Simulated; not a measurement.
# Co2Br4, a composed functional: a self-consistent calculation at fixed positions

Program: an electronic-structure code (development build), plane waves with its own PAW datasets. The cell is strained, with displaced atoms. It was generated, and needn't be a real material.

## Input

Lengths are in Å, energies in eV and positions fractional. Keys for the starting density, mixing and convergence are left out.

```yaml
crystal:
  lattice:
    - [5.692669, 3.268462, -0.062149]
    - [-1.870642, 3.221844, -0.005474]
    - [1.863887, 3.207432, 6.288533]
  atoms:
    - { symbol: Co, position: [0.01787, 0.942757, 0.982921] }
    - { symbol: Co, position: [0.49073, 0.482148, 0.01937] }
    - { symbol: Br, position: [0.057652, 0.31588, 0.244459] }
    - { symbol: Br, position: [0.582103, 0.856536, 0.23747] }
    - { symbol: Br, position: [0.406886, 0.140141, 0.805468] }
    - { symbol: Br, position: [0.961626, 0.646347, 0.755567] }
kpoints:
  mp_grid: { grid: [3, 5, 3], shift: [0.0, 0.0, 0.0] }
magnetization:
  spin_polarized: false
scf:
  occupations: { method: tetrahedron }
  lower_state_search: "off"
hamiltonian:
  pseudopotentials: { kind: paw }
  xc: { exchange: r2scan, correlation: pbesol }
basis:
  ecutwfc: 500
```

## Result

- Free energy: -21468.7393 eV per cell, -3578.1232 eV per atom (its zero depends on the PAW datasets)
- Valence electrons: 62
- k-points at the start of the run: 23
- Spin: not polarised

Electrons near each atom are the smooth valence density's integral over a sphere (radii in Å: Co 1.39, Br 1.40). The spheres may overlap, only waves up to 11 Å⁻¹ are summed, and the values aren't ionic charges.

| Atom | Electrons |
|---|---|
| Co 1 | 16.32 |
| Co 2 | 16.09 |
| Br 3 | 6.08 |
| Br 4 | 6.09 |
| Br 5 | 6.17 |
| Br 6 | 6.10 |

Long-wave Fourier components of the smooth valence density, as the integral over the cell of the density times exp(-iG·r), in electrons:

| h k l | d, Å | Re | Im |
|---|---|---|---|
| 0 0 1 | 6.322 | 33.8 | -0.57 |
| 1 0 0 | 5.871 | 1.10 | -3.60 |
| 1 0 1 | 5.781 | 0.75 | 0.74 |
| 1 0 -1 | 3.577 | -2.70 | -6.44 |
| 0 1 0 | 3.576 | 0.14 | 2.86 |
| 0 1 1 | 3.571 | -1.38 | 4.63 |
| 1 0 2 | 3.516 | 0.07 | 2.62 |
| 2 0 1 | 3.282 | 17.3 | -0.81 |
| 1 -1 0 | 3.247 | 22.2 | -6.36 |
| 1 1 1 | 3.233 | 17.2 | 5.19 |
| 0 0 2 | 3.161 | 13.4 | 1.16 |
| 2 0 0 | 2.935 | 31.3 | -1.71 |
| 1 -1 -1 | 2.896 | 12.2 | -5.85 |
| 1 1 0 | 2.893 | 15.1 | 4.69 |

This state isn't known to be the ground state. Spin polarisation was switched off, and a magnetic state may lie much lower.
